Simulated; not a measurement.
# Ca3OGe, RPBE with spin-orbit coupling: a self-consistent calculation at fixed positions

Program: an electronic-structure code (development build), plane waves with its own PAW datasets. The cell matches entry 8104194 of the Crystallography Open Database, at 1.009 times its volume per atom.

## Input

Lengths are in Å, energies in eV and positions fractional. Keys for the starting density, mixing and convergence are left out.

```yaml
crystal:
  lattice:
    - [4.7418357, 0.0, 0.0]
    - [0.0, 4.7418357, 0.0]
    - [0.0, 0.0, 4.7418357]
  atoms:
    - { symbol: Ca, position: [0.5, 0.5, 0.0] }
    - { symbol: Ca, position: [0.0, 0.5, 0.5] }
    - { symbol: Ca, position: [0.5, 0.0, 0.5] }
    - { symbol: O, position: [0.5, 0.5, 0.5] }
    - { symbol: Ge, position: [0.0, 0.0, 0.0] }
kpoints:
  mp_grid: { grid: [4, 4, 4], shift: [0.5, 0.5, 0.5] }
magnetization:
  noncollinear: true
  spin_orbit: true
scf:
  occupations: { method: methfessel_paxton, width: 0.0168 }
hamiltonian:
  pseudopotentials: { kind: paw_fr }
  xc: rpbe
basis:
  ecutwfc: 420
```

## Result

- Free energy: -10338.8018 eV per cell, -2067.7604 eV per atom (its zero depends on the PAW datasets)
- Energy extrapolated to zero smearing: -10338.8018 eV per cell
- Valence electrons: 50
- k-points at the start of the run: 4
- Spin: spinor wavefunctions, with every site's spin moment under 0.01 μB

Electrons near each atom are the smooth valence density's integral over a sphere (radii in Å: Ca 1.40, O 0.95, Ge 1.40). The spheres may overlap, only waves up to 11 Å⁻¹ are summed, and the values aren't ionic charges.

| Atom | Electrons |
|---|---|
| Ca 1 | 8.54 |
| Ca 2 | 8.54 |
| Ca 3 | 8.54 |
| O 4 | 5.70 |
| Ge 5 | 12.81 |

Long-wave Fourier components of the smooth valence density, as its integral over the cell times exp(-iG·r), in electrons:

| h k l | d, Å | Re | Im |
|---|---|---|---|
| 0 0 1 | 4.742 | -0.94 | 0.00 |
| 0 1 0 | 4.742 | -0.94 | 0.00 |
| 1 0 0 | 4.742 | -0.94 | 0.00 |
| 0 1 1 | 3.353 | 9.06 | 0.00 |
| 0 1 -1 | 3.353 | 9.06 | 0.00 |
| 1 0 1 | 3.353 | 9.06 | 0.00 |
| 1 0 -1 | 3.353 | 9.06 | 0.00 |
| 1 1 0 | 3.353 | 9.06 | 0.00 |
| 1 -1 0 | 3.353 | 9.06 | 0.00 |
| 1 1 1 | 2.738 | 20.3 | 0.00 |
| 1 1 -1 | 2.738 | 20.3 | 0.00 |
| 1 -1 1 | 2.738 | 20.3 | 0.00 |
| 1 -1 -1 | 2.738 | 20.3 | 0.00 |
| 0 0 2 | 2.371 | 25.5 | 0.00 |

This state isn't known to be the ground state.
